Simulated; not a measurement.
# PbCdLi2, a composed functional: a self-consistent calculation at fixed positions

Program: an electronic-structure code (development build), plane waves with its own PAW datasets. The cell matches entry 1525238 of the Crystallography Open Database, at 0.974 times its volume per atom.

## Input

Lengths are in Å, energies in eV and positions fractional. Keys for the starting density, mixing and convergence are left out.

```yaml
crystal:
  lattice:
    - [0.0, 3.31620613, 3.31620613]
    - [3.31620613, 0.0, 3.31620613]
    - [3.31620613, 3.31620613, 0.0]
  atoms:
    - { symbol: Pb, position: [0.5, 0.5, 0.5] }
    - { symbol: Cd, position: [0.0, 0.0, 0.0] }
    - { symbol: Li, position: [0.25, 0.25, 0.25] }
    - { symbol: Li, position: [0.75, 0.75, 0.75] }
kpoints:
  mp_grid: { grid: [5, 5, 5], shift: [0.0, 0.0, 0.0] }
magnetization:
  spin_polarized: false
scf:
  occupations: { method: fermi_dirac }
  lower_state_search: "off"
hamiltonian:
  pseudopotentials: { kind: paw }
  xc: { exchange: r2scan, correlation: pbe }
basis:
  ecutwfc: 500
```

## Result

- Free energy: -20598.1862 eV per cell, -5149.5465 eV per atom (its zero depends on the PAW datasets)
- Energy extrapolated to zero smearing: -20598.1513 eV per cell
- Valence electrons: 40
- k-points at the start of the run: 10
- Spin: not polarised

Electrons near each atom are the smooth valence density's integral over a sphere (radii in Å: Pb 1.40, Cd 1.40, Li 1.40). The spheres may overlap, only waves up to 11 Å⁻¹ are summed, and the values aren't ionic charges.

| Atom | Electrons |
|---|---|
| Pb 1 | 12.14 |
| Cd 2 | 18.73 |
| Li 3 | 2.78 |
| Li 4 | 2.78 |

Long-wave Fourier components of the smooth valence density, as the integral over the cell of the density times exp(-iG·r), in electrons:

| h k l | d, Å | Re | Im |
|---|---|---|---|
| 0 0 1 | 3.829 | 6.10 | 0.00 |
| 0 1 0 | 3.829 | 6.10 | 0.00 |
| 1 0 0 | 3.829 | 6.10 | 0.00 |
| 1 1 1 | 3.829 | 6.10 | 0.00 |
| 0 1 1 | 3.316 | 18.7 | 0.00 |
| 1 0 1 | 3.316 | 18.7 | 0.00 |
| 1 1 0 | 3.316 | 18.7 | 0.00 |
| 0 1 -1 | 2.345 | 19.7 | 0.00 |
| 1 0 -1 | 2.345 | 19.7 | 0.00 |
| 1 1 2 | 2.345 | 19.7 | 0.00 |
| 1 2 1 | 2.345 | 19.7 | 0.00 |
| 1 -1 0 | 2.345 | 19.7 | 0.00 |
| 2 1 1 | 2.345 | 19.7 | 0.00 |
| 0 1 2 | 2.000 | 5.02 | 0.00 |

This state isn't known to be the ground state.
